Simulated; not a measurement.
# P2Se7VCs, PBE: a self-consistent calculation at fixed positions

Program: an electronic-structure code (development build), plane waves with its own PAW datasets. The cell is a known structure type with other elements put in, then strained and with its atoms displaced. It was generated, and needn't be a real material.

## Input

Lengths are in Å, energies in eV and positions fractional. Keys for the starting density, mixing and convergence are left out.

```yaml
crystal:
  lattice:
    - [4.416153, 4.855772, 0.001023]
    - [4.407262, -4.847737, -0.046251]
    - [1.015971, -0.032189, -6.756173]
  atoms:
    - { symbol: P, position: [0.944938, 0.654037, 0.577511] }
    - { symbol: P, position: [0.3474, 0.042969, 0.425417] }
    - { symbol: Se, position: [0.673931, 0.625096, 0.774979] }
    - { symbol: Se, position: [0.357088, 0.319523, 0.232155] }
    - { symbol: Se, position: [0.853985, 0.523819, 0.328678] }
    - { symbol: Se, position: [0.478732, 0.121824, 0.67348] }
    - { symbol: Se, position: [0.205849, 0.568567, 0.70428] }
    - { symbol: Se, position: [0.467207, 0.831427, 0.270932] }
    - { symbol: Se, position: [0.015639, 0.982235, 0.503325] }
    - { symbol: V, position: [0.497841, 0.505642, 0.487001] }
    - { symbol: Cs, position: [0.883233, 0.119, 0.012172] }
kpoints:
  mp_grid: { grid: [3, 3, 3], shift: [0.0, 0.5, 0.0] }
magnetization:
  spin_polarized: false
scf:
  occupations: { method: fermi_dirac }
  lower_state_search: "off"
hamiltonian:
  pseudopotentials: { kind: paw }
  xc: pbe
basis:
  ecutwfc: 420
```

## Result

- Free energy: -48380.7739 eV per cell, -4398.2522 eV per atom (its zero depends on the PAW datasets)
- Energy extrapolated to zero smearing: -48380.6544 eV per cell
- Valence electrons: 144
- k-points at the start of the run: 14
- Spin: not polarised

Electrons near each atom are the smooth valence density's integral over a sphere (radii in Å: P 1.39, Se 1.40, V 1.40, Cs 1.40). The spheres may overlap, only waves up to 11 Å⁻¹ are summed, and the values aren't ionic charges.

| Atom | Electrons |
|---|---|
| P 1 | 5.66 |
| P 2 | 5.82 |
| Se 3 | 15.23 |
| Se 4 | 15.27 |
| Se 5 | 15.27 |
| Se 6 | 15.24 |
| Se 7 | 15.32 |
| Se 8 | 15.38 |
| Se 9 | 15.36 |
| V 10 | 12.34 |
| Cs 11 | 6.70 |

Long-wave Fourier components of the smooth valence density, as its integral over the cell times exp(-iG·r), in electrons:

| h k l | d, Å | Re | Im |
|---|---|---|---|
| 0 0 1 | 6.751 | -42.3 | -1.57 |
| 1 0 0 | 6.496 | -22.2 | -4.72 |
| 0 1 0 | 6.475 | -17.0 | 7.50 |
| 0 1 1 | 4.983 | -4.73 | -10.2 |
| 1 0 1 | 4.956 | -1.53 | 10.1 |
| 1 -1 0 | 4.852 | 15.8 | -12.1 |
| 1 0 -1 | 4.447 | 4.02 | 3.89 |
| 0 1 -1 | 4.414 | 9.11 | -3.50 |
| 1 1 0 | 4.359 | -8.12 | -1.92 |
| 1 -1 -1 | 3.958 | -7.77 | 18.1 |
| 1 1 1 | 3.949 | -22.9 | 3.62 |
| 1 -1 1 | 3.921 | -6.49 | 13.9 |
| 1 1 -1 | 3.430 | 8.38 | -6.71 |
| 0 0 2 | 3.375 | -30.2 | -1.74 |

This state isn't known to be the ground state.
